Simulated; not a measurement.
# Ru4Hf3Zr, r2SCAN: a self-consistent calculation at fixed positions

Program: an electronic-structure code (development build), plane waves with its own PAW datasets. The cell is a crystal's, with a point defect. It was generated, and needn't be a real material.

## Input

Lengths are in Å, energies in eV and positions fractional. Keys for the starting density, mixing and convergence are left out.

```yaml
crystal:
  lattice:
    - [3.165278, 3.202279, -3.238499]
    - [-3.299482, 3.342452, 3.244469]
    - [3.193119, -0.064117, 3.202223]
  atoms:
    - { symbol: Ru, position: [0.252492, 0.259195, 0.513767] }
    - { symbol: Ru, position: [0.744593, 0.761775, 0.477147] }
    - { symbol: Ru, position: [0.464478, 0.985029, 0.017173] }
    - { symbol: Ru, position: [0.012784, 0.523013, 0.009543] }
    - { symbol: Hf, position: [0.007451, 0.978065, 0.018294] }
    - { symbol: Hf, position: [0.510317, 0.507441, 0.984894] }
    - { symbol: Zr, position: [0.738265, 0.265446, 0.475005] }
    - { symbol: Hf, position: [0.262576, 0.750879, 0.511555] }
kpoints:
  mp_grid: { grid: [4, 4, 4], shift: [0.5, 0.5, 0.0] }
magnetization:
  spin_polarized: false
scf:
  occupations: { method: fermi_dirac }
  lower_state_search: "off"
hamiltonian:
  pseudopotentials: { kind: paw }
  xc: r2scan
basis:
  ecutwfc: 500
```

## Result

- Free energy: -74962.6525 eV per cell, -9370.3316 eV per atom (its zero depends on the PAW datasets)
- Energy extrapolated to zero smearing: -74962.6191 eV per cell
- Valence electrons: 154
- k-points at the start of the run: 32
- Spin: not polarised

Electrons near each atom are the smooth valence density's integral over a sphere (radii in Å: Ru 1.40, Hf 1.40, Zr 1.40). The spheres may overlap, only waves up to 11 Å⁻¹ are summed, and the values aren't ionic charges.

| Atom | Electrons |
|---|---|
| Ru 1 | 15.29 |
| Ru 2 | 15.36 |
| Ru 3 | 15.40 |
| Ru 4 | 15.35 |
| Hf 5 | 24.23 |
| Hf 6 | 24.17 |
| Zr 7 | 10.15 |
| Hf 8 | 24.24 |

Long-wave Fourier components of the smooth valence density, as its integral over the cell times exp(-iG·r), in electrons:

| h k l | d, Å | Re | Im |
|---|---|---|---|
| 0 1 0 | 5.400 | -0.67 | 20.6 |
| 1 0 0 | 5.246 | -2.81 | -16.8 |
| 1 -1 0 | 4.576 | 12.7 | -4.79 |
| 0 0 1 | 4.521 | 12.8 | -3.09 |
| 0 1 -1 | 3.503 | -0.28 | -1.41 |
| 1 0 -1 | 3.467 | -1.63 | 12.7 |
| 0 1 1 | 3.431 | 0.71 | -10.5 |
| 1 0 1 | 3.384 | 7.14 | 5.74 |
| 1 1 0 | 3.270 | 20.4 | -1.83 |
| 1 -1 -1 | 3.222 | 20.0 | -7.96 |
| 1 -1 1 | 3.211 | 18.6 | -6.96 |
| 1 -2 0 | 2.798 | 2.26 | 7.24 |
| 2 -1 0 | 2.733 | 1.80 | 11.7 |
| 0 2 0 | 2.700 | 10.0 | 5.52 |

This state isn't known to be the ground state.
